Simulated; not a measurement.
# Se4RuGa2, PBE with spin-orbit coupling: a self-consistent calculation at fixed positions

Program: an electronic-structure code (development build), plane waves with its own PAW datasets. The cell is a known structure type with other elements put in, then strained and with its atoms displaced. It was generated, and needn't be a real material.

## Input

Lengths are in Å, energies in eV and positions fractional. Keys for the starting density, mixing and convergence are left out.

```yaml
crystal:
  lattice:
    - [-0.029334, 5.746008, 0.095094]
    - [5.883838, -0.029334, -0.059131]
    - [2.983299, 2.768203, -5.434716]
  atoms:
    - { symbol: Se, position: [0.399136, 0.42038, 0.769098] }
    - { symbol: Se, position: [0.656146, 0.147663, 0.227294] }
    - { symbol: Se, position: [0.905892, 0.861995, 0.792514] }
    - { symbol: Se, position: [0.160648, 0.616916, 0.204431] }
    - { symbol: Ru, position: [0.296335, 0.784215, 0.446977], spin: 2, spin_axis: [0.35729, -0.88754, -0.29088] }
    - { symbol: Ga, position: [0.741833, 0.255123, 0.499384] }
    - { symbol: Ga, position: [0.039142, 0.021272, 0.986207] }
kpoints:
  mp_grid: { grid: [4, 4, 4], shift: [0.5, 0.5, 0.0] }
magnetization:
  noncollinear: true
  spin_orbit: true
scf:
  occupations: { method: fermi_dirac }
hamiltonian:
  pseudopotentials: { kind: paw_fr }
  xc: pbe
basis:
  ecutwfc: 420
```

## Result

- Free energy: -35324.0239 eV per cell, -5046.2891 eV per atom (its zero depends on the PAW datasets)
- Energy extrapolated to zero smearing: -35323.9403 eV per cell
- Valence electrons: 106
- k-points at the start of the run: 64
- Spin: spinor wavefunctions
- Total spin moment of the cell: about (-1.0, -1.2, 0.1) μB

Electrons near each atom are the smooth valence density's integral over a sphere (radii in Å: Se 1.40, Ru 1.40, Ga 1.40). The spheres may overlap, only waves up to 11 Å⁻¹ are summed, and the values aren't ionic charges. The spin moments are the program's own, under a smooth weight round each atom that overlaps its neighbours', so an atom can show some of a neighbour's spin and they needn't add up to the total.

| Atom | Electrons | Spin moment (x, y, z), μB |
|---|---|---|
| Se 1 | 14.91 | -0.01, -0.02, 0.00 |
| Se 2 | 15.11 | -0.02, -0.03, 0.00 |
| Se 3 | 15.00 | -0.03, -0.03, 0.00 |
| Se 4 | 14.99 | -0.03, -0.03, 0.00 |
| Ru 5 | 14.87 | -0.60, -0.71, 0.06 |
| Ga 6 | 11.85 | -0.01, -0.01, 0.00 |
| Ga 7 | 12.18 | -0.01, -0.01, 0.00 |

Long-wave Fourier components of the smooth valence density, as its integral over the cell times exp(-iG·r), in electrons:

| h k l | d, Å | Re | Im |
|---|---|---|---|
| 0 0 1 | 5.450 | -1.47 | -3.35 |
| 0 1 1 | 5.221 | 6.57 | -1.25 |
| 1 0 0 | 5.152 | 6.44 | -4.95 |
| 0 1 0 | 5.134 | 8.33 | 2.49 |
| 1 0 1 | 5.013 | 14.4 | 0.31 |
| 1 -1 0 | 4.129 | -12.0 | 1.29 |
| 1 1 1 | 4.090 | -9.63 | 9.30 |
| 1 -1 -1 | 3.353 | 22.9 | -49.5 |
| 1 1 0 | 3.286 | 39.2 | 35.6 |
| 1 1 2 | 3.256 | 18.6 | -40.1 |
| 1 -1 1 | 3.233 | 33.2 | 47.0 |
| 0 1 2 | 3.119 | 6.85 | 4.26 |
| 1 0 -1 | 3.117 | 16.4 | -5.05 |
| 0 1 -1 | 3.064 | 7.86 | 2.54 |

This state isn't known to be the ground state.
